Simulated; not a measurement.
# Au2Br6Rb2, r2SCAN: a self-consistent calculation at fixed positions

Program: an electronic-structure code (development build), plane waves with its own PAW datasets. The cell is a known structure type with other elements put in, at an estimated volume. It was generated, and needn't be a real material.

## Input

Lengths are in Å, energies in eV and positions fractional. Keys for the starting density, mixing and convergence are left out.

```yaml
crystal:
  lattice:
    - [0.0, 7.67395, 0.0]
    - [7.67395, 0.0, 0.0]
    - [3.836975, 3.836975, -5.59183]
  atoms:
    - { symbol: Au, position: [0.0, 0.0, 0.0] }
    - { symbol: Au, position: [0.5, 0.5, 0.0] }
    - { symbol: Br, position: [0.222, 0.222, 0.0] }
    - { symbol: Br, position: [0.222, 0.778, 0.0] }
    - { symbol: Br, position: [0.778, 0.778, 0.0] }
    - { symbol: Br, position: [0.778, 0.222, 0.0] }
    - { symbol: Br, position: [0.7122, 0.7122, 0.5756] }
    - { symbol: Br, position: [0.2878, 0.2878, 0.4244] }
    - { symbol: Rb, position: [0.75, 0.25, 0.5] }
    - { symbol: Rb, position: [0.25, 0.75, 0.5] }
kpoints:
  mp_grid: { grid: [3, 3, 3], shift: [0.0, 0.0, 0.5] }
magnetization:
  spin_polarized: false
scf:
  occupations: { method: gaussian, width: 0.0387 }
  lower_state_search: "off"
hamiltonian:
  pseudopotentials: { kind: paw }
  xc: r2scan
basis:
  ecutwfc: 500
```

## Result

- Free energy: -49649.8253 eV per cell, -4964.9825 eV per atom (its zero depends on the PAW datasets)
- Energy extrapolated to zero smearing: -49649.8253 eV per cell
- Valence electrons: 98
- k-points at the start of the run: 6
- Spin: not polarised

Electrons near each atom are the smooth valence density's integral over a sphere (radii in Å: Au 1.40, Br 1.40, Rb 1.40). The spheres may overlap, only waves up to 11 Å⁻¹ are summed, and the values aren't ionic charges.

| Atom | Electrons |
|---|---|
| Au 1 | 18.05 |
| Au 2 | 17.92 |
| Br 3 | 6.16 |
| Br 4 | 6.16 |
| Br 5 | 6.16 |
| Br 6 | 6.16 |
| Br 7 | 6.19 |
| Br 8 | 6.19 |
| Rb 9 | 7.43 |
| Rb 10 | 7.43 |

Long-wave Fourier components of the smooth valence density, as the integral over the cell of the density times exp(-iG·r), in electrons:

| h k l | d, Å | Re | Im |
|---|---|---|---|
| 0 1 0 | 6.328 | 1.23 | 0.00 |
| 0 1 1 | 6.328 | 1.23 | 0.00 |
| 1 0 0 | 6.328 | 1.23 | 0.00 |
| 1 0 1 | 6.328 | 1.23 | 0.00 |
| 0 0 1 | 5.592 | 30.9 | 0.00 |
| 1 1 1 | 5.426 | 30.2 | 0.00 |
| 1 -1 0 | 5.426 | 30.2 | 0.00 |
| 1 1 0 | 3.894 | 31.8 | 0.00 |
| 1 1 2 | 3.894 | 31.8 | 0.00 |
| 1 -1 1 | 3.894 | 31.8 | 0.00 |
| 1 -1 -1 | 3.894 | 31.8 | 0.00 |
| 0 2 1 | 3.837 | 31.3 | 0.00 |
| 2 0 1 | 3.837 | 31.3 | 0.00 |
| 0 1 2 | 3.353 | 6.84 | 0.00 |

This state isn't known to be the ground state.
